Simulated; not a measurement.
# Ca2Ag2Si2, a composed functional: a self-consistent calculation at fixed positions

Program: an electronic-structure code (development build), plane waves with its own PAW datasets. The cell is a known structure type with other elements put in, then strained and with its atoms displaced. It was generated, and needn't be a real material.

## Input

Lengths are in Å, energies in eV and positions fractional. Keys for the starting density, mixing and convergence are left out.

```yaml
crystal:
  lattice:
    - [4.179632, -0.021448, -0.048883]
    - [-2.108391, 3.596078, 0.032846]
    - [-0.090823, 0.018031, 7.782106]
  atoms:
    - { symbol: Ca, position: [0.987776, 0.993365, 0.988837] }
    - { symbol: Ca, position: [0.027805, 0.033221, 0.492143] }
    - { symbol: Ag, position: [0.330404, 0.656639, 0.257661] }
    - { symbol: Ag, position: [0.645894, 0.324803, 0.75494] }
    - { symbol: Si, position: [0.31488, 0.62094, 0.771288] }
    - { symbol: Si, position: [0.643056, 0.317245, 0.235548] }
kpoints:
  mp_grid: { grid: [5, 5, 3], shift: [0.5, 0.5, 0.0] }
magnetization:
  spin_polarized: false
scf:
  occupations: { method: fermi_dirac }
  lower_state_search: "off"
hamiltonian:
  pseudopotentials: { kind: paw }
  xc:
    exchange: { pbe: { weight: 1.0, kappa: 1.194, mu: 0.2457 } }
    correlation: pbe
basis:
  ecutwfc: 420
```

## Result

- Free energy: -20173.7522 eV per cell, -3362.2920 eV per atom (its zero depends on the PAW datasets)
- Energy extrapolated to zero smearing: -20173.6765 eV per cell
- Valence electrons: 66
- k-points at the start of the run: 38
- Spin: not polarised

Electrons near each atom are the smooth valence density's integral over a sphere (radii in Å: Ca 1.40, Ag 1.40, Si 1.40). The spheres may overlap, only waves up to 11 Å⁻¹ are summed, and the values aren't ionic charges.

| Atom | Electrons |
|---|---|
| Ca 1 | 8.60 |
| Ca 2 | 8.52 |
| Ag 3 | 18.43 |
| Ag 4 | 18.45 |
| Si 5 | 3.62 |
| Si 6 | 3.56 |

Long-wave Fourier components of the smooth valence density, as its integral over the cell times exp(-iG·r), in electrons:

| h k l | d, Å | Re | Im |
|---|---|---|---|
| 0 0 1 | 7.780 | 0.46 | 0.18 |
| 0 0 2 | 3.890 | -19.6 | 4.15 |
| 1 -1 0 | 3.627 | -1.05 | 0.34 |
| 1 0 0 | 3.594 | -4.37 | -2.02 |
| 0 1 0 | 3.585 | -3.38 | -2.29 |
| 1 -1 -1 | 3.316 | -21.5 | -1.57 |
| 1 0 -1 | 3.285 | 20.0 | 3.55 |
| 0 1 1 | 3.262 | 20.8 | 1.63 |
| 1 -1 1 | 3.259 | 21.3 | -0.19 |
| 0 1 -1 | 3.251 | -20.6 | -0.42 |
| 1 0 1 | 3.241 | -19.9 | 1.09 |
| 1 -1 -2 | 2.683 | 21.6 | 0.13 |
| 1 0 -2 | 2.664 | 22.4 | 0.28 |
| 0 1 2 | 2.642 | 21.5 | 0.22 |

This state isn't known to be the ground state.
